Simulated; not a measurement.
# SeMg, r2SCAN: a self-consistent calculation at fixed positions

Program: an electronic-structure code (development build), plane waves with its own PAW datasets. The cell is a known structure type with other elements put in, at an estimated volume. It was generated, and needn't be a real material.

## Input

Lengths are in Å, energies in eV and positions fractional. Keys for the starting density, mixing and convergence are left out.

```yaml
crystal:
  lattice:
    - [3.713262, 0.0, 0.0]
    - [0.0, 3.713262, 0.0]
    - [0.0, 0.0, 3.713262]
  atoms:
    - { symbol: Se, position: [0.5, 0.5, 0.5] }
    - { symbol: Mg, position: [0.0, 0.0, 0.0] }
kpoints:
  mp_grid: { grid: [5, 5, 5], shift: [0.0, 0.0, 0.0] }
magnetization:
  spin_polarized: false
scf:
  occupations: { method: fermi_dirac }
  lower_state_search: "off"
hamiltonian:
  pseudopotentials: { kind: paw }
  xc: r2scan
basis:
  ecutwfc: 500
```

## Result

- Free energy: -7405.7225 eV per cell, -3702.8613 eV per atom (its zero depends on the PAW datasets)
- Energy extrapolated to zero smearing: -7405.7173 eV per cell
- Valence electrons: 26
- k-points at the start of the run: 10
- Spin: not polarised

Electrons near each atom are the smooth valence density's integral over a sphere (radii in Å: Se 1.40, Mg 1.40). The spheres may overlap, only waves up to 11 Å⁻¹ are summed, and the values aren't ionic charges.

| Atom | Electrons |
|---|---|
| Se 1 | 15.01 |
| Mg 2 | 8.48 |

Long-wave Fourier components of the smooth valence density, as its integral over the cell times exp(-iG·r), in electrons:

| h k l | d, Å | Re | Im |
|---|---|---|---|
| 0 0 1 | 3.713 | -4.85 | 0.00 |
| 0 1 0 | 3.713 | -4.85 | 0.00 |
| 1 0 0 | 3.713 | -4.85 | 0.00 |
| 0 1 1 | 2.626 | 16.5 | 0.00 |
| 0 1 -1 | 2.626 | 16.5 | 0.00 |
| 1 0 1 | 2.626 | 16.5 | 0.00 |
| 1 0 -1 | 2.626 | 16.5 | 0.00 |
| 1 1 0 | 2.626 | 16.5 | 0.00 |
| 1 -1 0 | 2.626 | 16.5 | 0.00 |
| 1 1 1 | 2.144 | -2.22 | 0.00 |
| 1 1 -1 | 2.144 | -2.22 | 0.00 |
| 1 -1 1 | 2.144 | -2.22 | 0.00 |
| 1 -1 -1 | 2.144 | -2.22 | 0.00 |
| 0 0 2 | 1.857 | 12.6 | 0.00 |

This state isn't known to be the ground state.
